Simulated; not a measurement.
# Tl4Hg2S4, PBE: a self-consistent calculation at fixed positions

Program: an electronic-structure code (development build), plane waves with its own PAW datasets. The cell is a known structure type with other elements put in, then strained and with its atoms displaced. It was generated, and needn't be a real material.

## Input

Lengths are in Å, energies in eV and positions fractional. Keys for the starting density, mixing and convergence are left out.

```yaml
crystal:
  lattice:
    - [4.210142, 0.034043, 0.02413]
    - [0.067465, 8.343471, 0.019054]
    - [-1.981647, -0.001356, 6.622442]
  atoms:
    - { symbol: Tl, position: [0.661018, 0.104186, 0.417722] }
    - { symbol: Tl, position: [0.374639, 0.657817, 0.102634] }
    - { symbol: Tl, position: [0.405575, 0.838659, 0.576439] }
    - { symbol: Tl, position: [0.58544, 0.357916, 0.911012] }
    - { symbol: Hg, position: [0.011087, 0.018737, 0.022972] }
    - { symbol: Hg, position: [0.950836, 0.49375, 0.489893] }
    - { symbol: S, position: [0.212014, 0.383914, 0.234013] }
    - { symbol: S, position: [0.804167, 0.888078, 0.264979] }
    - { symbol: S, position: [0.820799, 0.630659, 0.770043] }
    - { symbol: S, position: [0.255979, 0.139958, 0.752924] }
kpoints:
  mp_grid: { grid: [5, 2, 3], shift: [0.5, 0.5, 0.0] }
magnetization:
  spin_polarized: false
scf:
  occupations: { method: fermi_dirac }
  lower_state_search: "off"
hamiltonian:
  pseudopotentials: { kind: paw }
  xc: pbe
basis:
  ecutwfc: 420
```

## Result

- Free energy: -77008.8826 eV per cell, -7700.8883 eV per atom (its zero depends on the PAW datasets)
- Energy extrapolated to zero smearing: -77008.8210 eV per cell
- Valence electrons: 116
- k-points at the start of the run: 15
- Spin: not polarised

Electrons near each atom are the smooth valence density's integral over a sphere (radii in Å: Tl 1.40, Hg 1.40, S 1.32). The spheres may overlap, only waves up to 11 Å⁻¹ are summed, and the values aren't ionic charges.

| Atom | Electrons |
|---|---|
| Tl 1 | 11.49 |
| Tl 2 | 11.34 |
| Tl 3 | 11.35 |
| Tl 4 | 11.37 |
| Hg 5 | 18.60 |
| Hg 6 | 18.58 |
| S 7 | 5.25 |
| S 8 | 5.58 |
| S 9 | 5.35 |
| S 10 | 5.32 |

Long-wave Fourier components of the smooth valence density, as its integral over the cell times exp(-iG·r), in electrons:

| h k l | d, Å | Re | Im |
|---|---|---|---|
| 0 1 0 | 8.343 | 1.46 | 0.25 |
| 0 0 1 | 6.634 | -0.61 | -4.87 |
| 0 1 1 | 5.203 | 12.5 | -6.77 |
| 0 1 -1 | 5.181 | 8.38 | -0.56 |
| 0 2 0 | 4.171 | 23.2 | -2.47 |
| 1 0 0 | 4.040 | 7.14 | 3.82 |
| 1 0 -1 | 3.984 | -0.31 | -4.17 |
| 1 1 0 | 3.660 | 7.42 | -4.38 |
| 1 1 -1 | 3.615 | 25.8 | 7.28 |
| 1 -1 0 | 3.612 | -6.89 | 2.23 |
| 1 -1 -1 | 3.576 | 21.7 | -1.71 |
| 0 2 1 | 3.538 | -6.08 | -9.91 |
| 0 2 -1 | 3.524 | -0.17 | 2.58 |
| 0 0 2 | 3.317 | 28.0 | -1.48 |

This state isn't known to be the ground state.
